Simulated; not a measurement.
# Se3In2, PBE: a self-consistent calculation at fixed positions

Program: an electronic-structure code (development build), plane waves with its own PAW datasets. The cell matches entry 1528774 of the Crystallography Open Database, at 1.005 times its volume per atom.

## Input

Lengths are in Å, energies in eV and positions fractional. Keys for the starting density, mixing and convergence are left out.

```yaml
crystal:
  lattice:
    - [2.028525, 3.513505, 0.0]
    - [-2.028525, 3.513505, 0.0]
    - [-2.028525, 1.171165, 9.820393]
  atoms:
    - { symbol: Se, position: [0.401, 0.198, 0.203] }
    - { symbol: Se, position: [0.599, 0.802, 0.797] }
    - { symbol: In, position: [0.222, 0.556, 0.666] }
    - { symbol: In, position: [0.778, 0.444, 0.334] }
    - { symbol: Se, position: [0.0, 0.0, 0.0] }
kpoints:
  mp_grid: { grid: [5, 5, 2], shift: [0.0, 0.5, 0.5] }
magnetization:
  spin_polarized: false
scf:
  occupations: { method: fermi_dirac }
  lower_state_search: "off"
hamiltonian:
  pseudopotentials: { kind: paw }
  xc: pbe
basis:
  ecutwfc: 420
```

## Result

- Free energy: -27602.6248 eV per cell, -5520.5250 eV per atom (its zero depends on the PAW datasets)
- Energy extrapolated to zero smearing: -27602.5553 eV per cell
- Valence electrons: 74
- k-points at the start of the run: 15
- Spin: not polarised

Electrons near each atom are the smooth valence density's integral over a sphere (radii in Å: Se 1.40, In 1.40). The spheres may overlap, only waves up to 11 Å⁻¹ are summed, and the values aren't ionic charges.

| Atom | Electrons |
|---|---|
| Se 1 | 14.94 |
| Se 2 | 14.94 |
| In 3 | 11.40 |
| In 4 | 11.40 |
| Se 5 | 14.66 |

Long-wave Fourier components of the smooth valence density, as its integral over the cell times exp(-iG·r), in electrons:

| h k l | d, Å | Re | Im |
|---|---|---|---|
| 0 0 1 | 9.820 | 12.0 | 0.00 |
| 0 0 2 | 4.910 | -19.0 | 0.00 |
| 0 1 1 | 3.489 | -4.50 | 0.00 |
| 1 1 0 | 3.489 | -4.52 | 0.00 |
| 1 0 0 | 3.489 | -4.52 | 0.00 |
| 1 1 1 | 3.418 | 3.62 | 0.00 |
| 0 1 0 | 3.418 | 3.60 | 0.00 |
| 1 0 -1 | 3.418 | 3.62 | 0.00 |
| 0 0 3 | 3.273 | 10.0 | 0.00 |
| 0 1 2 | 3.171 | 5.40 | 0.00 |
| 1 0 1 | 3.171 | 5.42 | 0.00 |
| 1 1 -1 | 3.171 | 5.42 | 0.00 |
| 1 1 2 | 3.018 | 44.3 | 0.00 |
| 0 1 -1 | 3.018 | 44.3 | 0.00 |

This state isn't known to be the ground state.
